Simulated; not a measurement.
# Pd4In4Ca4, a composed functional: a self-consistent calculation at fixed positions

Program: an electronic-structure code (development build), plane waves with its own PAW datasets. The cell is a known structure type with other elements put in, at an estimated volume. It was generated, and needn't be a real material.

## Input

Lengths are in Å, energies in eV and positions fractional. Keys for the starting density, mixing and convergence are left out.

```yaml
crystal:
  lattice:
    - [7.161082, 0.0, 0.0]
    - [0.0, 4.300584, 0.0]
    - [0.0, 0.0, 8.219506]
  atoms:
    - { symbol: Pd, position: [0.2702, 0.25, 0.3759] }
    - { symbol: Pd, position: [0.2298, 0.75, 0.8759] }
    - { symbol: Pd, position: [0.7702, 0.25, 0.1241] }
    - { symbol: Pd, position: [0.7298, 0.75, 0.6241] }
    - { symbol: In, position: [0.1484, 0.25, 0.065] }
    - { symbol: In, position: [0.3516, 0.75, 0.565] }
    - { symbol: In, position: [0.6484, 0.25, 0.435] }
    - { symbol: In, position: [0.8516, 0.75, 0.935] }
    - { symbol: Ca, position: [0.0291, 0.25, 0.6787] }
    - { symbol: Ca, position: [0.4709, 0.75, 0.1787] }
    - { symbol: Ca, position: [0.5291, 0.25, 0.8213] }
    - { symbol: Ca, position: [0.9709, 0.75, 0.3213] }
kpoints:
  mp_grid: { grid: [3, 4, 3], shift: [0.5, 0.5, 0.5] }
magnetization:
  spin_polarized: false
scf:
  occupations: { method: fermi_dirac, width: 0.0145 }
  lower_state_search: "off"
hamiltonian:
  pseudopotentials: { kind: paw }
  xc: { exchange: { rpw86: 0.16, b88: 0.84 }, correlation: pbe }
basis:
  ecutwfc: 420
```

## Result

- Free energy: -57770.5022 eV per cell, -4814.2085 eV per atom (its zero depends on the PAW datasets)
- Energy extrapolated to zero smearing: -57770.4997 eV per cell
- Valence electrons: 164
- k-points at the start of the run: 8
- Spin: not polarised

Electrons near each atom are the smooth valence density's integral over a sphere (radii in Å: Pd 1.40, In 1.40, Ca 1.40). The spheres may overlap, only waves up to 11 Å⁻¹ are summed, and the values aren't ionic charges.

| Atom | Electrons |
|---|---|
| Pd 1 | 17.41 |
| Pd 2 | 17.41 |
| Pd 3 | 17.41 |
| Pd 4 | 17.41 |
| In 5 | 11.66 |
| In 6 | 11.66 |
| In 7 | 11.66 |
| In 8 | 11.66 |
| Ca 9 | 8.52 |
| Ca 10 | 8.52 |
| Ca 11 | 8.52 |
| Ca 12 | 8.52 |

Long-wave Fourier components of the smooth valence density, as its integral over the cell times exp(-iG·r), in electrons:

| h k l | d, Å | Re | Im |
|---|---|---|---|
| 1 0 1 | 5.399 | 15.5 | 0.00 |
| 1 0 -1 | 5.399 | 15.5 | 0.00 |
| 0 0 2 | 4.110 | 8.98 | 0.00 |
| 0 1 1 | 3.811 | -28.8 | 0.00 |
| 0 1 -1 | 3.811 | 28.8 | 0.00 |
| 2 0 0 | 3.580 | -37.4 | 0.00 |
| 1 0 2 | 3.564 | 28.4 | 0.00 |
| 1 0 -2 | 3.564 | -28.4 | 0.00 |
| 1 1 1 | 3.364 | 13.2 | 0.00 |
| 1 1 -1 | 3.364 | 13.2 | 0.00 |
| 1 -1 1 | 3.364 | -13.2 | 0.00 |
| 1 -1 -1 | 3.364 | -13.2 | 0.00 |
| 2 0 1 | 3.283 | 4.17 | 0.00 |
| 2 0 -1 | 3.283 | -4.17 | 0.00 |

This state isn't known to be the ground state.
